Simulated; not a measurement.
# Gd2Eu2Si2, a composed functional: a self-consistent calculation at fixed positions

Program: an electronic-structure code (development build), plane waves with its own PAW datasets. The cell is a known structure type with other elements put in, at an estimated volume. It was generated, and needn't be a real material.

## Input

Lengths are in Å, energies in eV and positions fractional. Keys for the starting density, mixing and convergence are left out.

```yaml
crystal:
  lattice:
    - [4.385709, 0.0, 0.0]
    - [0.0, 4.385709, 0.0]
    - [0.0, 0.0, 7.819143]
  atoms:
    - { symbol: Gd, position: [0.25, 0.25, 0.661] }
    - { symbol: Gd, position: [0.75, 0.75, 0.339] }
    - { symbol: Eu, position: [0.75, 0.25, 0.0] }
    - { symbol: Eu, position: [0.25, 0.75, 0.0] }
    - { symbol: Si, position: [0.25, 0.25, 0.22] }
    - { symbol: Si, position: [0.75, 0.75, 0.78] }
kpoints:
  mp_grid: { grid: [3, 3, 1], shift: [0, 0, 0] }
magnetization:
  spin_polarized: false
scf:
  occupations: { method: fermi_dirac, width: 0.0148 }
hamiltonian:
  pseudopotentials: { kind: paw }
  xc:
    exchange: pbe
    correlation: pbe
    exx: [{ coeff: 0.355, omega: 0.836 }, { coeff: 0.109 }]
basis:
  ecutwfc: 420
```

## Result

The hybrid ran on the mesh above. Its free energy and density were then corrected to a 4×4×3 mesh, by adding the change that a PBE run showed between the two meshes.

- Free energy: -37446.3163 eV per cell, -6241.0527 eV per atom (its zero depends on the PAW datasets)
- Valence electrons: 78
- Spin: not polarised

Electrons near each atom are the smooth valence density's integral over a sphere (radii in Å: Gd 1.40, Eu 1.40, Si 1.40). The spheres may overlap, only waves up to 11 Å⁻¹ are summed, and the values aren't ionic charges.

| Atom | Electrons |
|---|---|
| Gd 1 | 15.90 |
| Gd 2 | 15.90 |
| Eu 3 | 15.01 |
| Eu 4 | 15.01 |
| Si 5 | 3.48 |
| Si 6 | 3.48 |

Long-wave Fourier components of the smooth valence density, as its integral over the cell times exp(-iG·r), in electrons:

| h k l | d, Å | Re | Im |
|---|---|---|---|
| 0 0 1 | 7.819 | 14.7 | 0.00 |
| 0 0 2 | 3.910 | 8.30 | 0.00 |
| 0 1 1 | 3.825 | 17.6 | 0.00 |
| 0 1 -1 | 3.825 | -17.6 | 0.00 |
| 1 0 1 | 3.825 | 17.5 | 0.00 |
| 1 0 -1 | 3.825 | -17.5 | 0.00 |
| 1 1 0 | 3.101 | -4.77 | 0.00 |
| 1 -1 0 | 3.101 | 4.76 | -0.01 |
| 0 1 2 | 2.918 | -19.5 | 0.00 |
| 0 1 -2 | 2.918 | 19.5 | 0.00 |
| 1 0 2 | 2.918 | -19.5 | 0.00 |
| 1 0 -2 | 2.918 | 19.5 | 0.00 |
| 1 1 1 | 2.883 | 28.8 | 0.00 |
| 1 1 -1 | 2.883 | 28.8 | 0.00 |

This state isn't known to be the ground state.
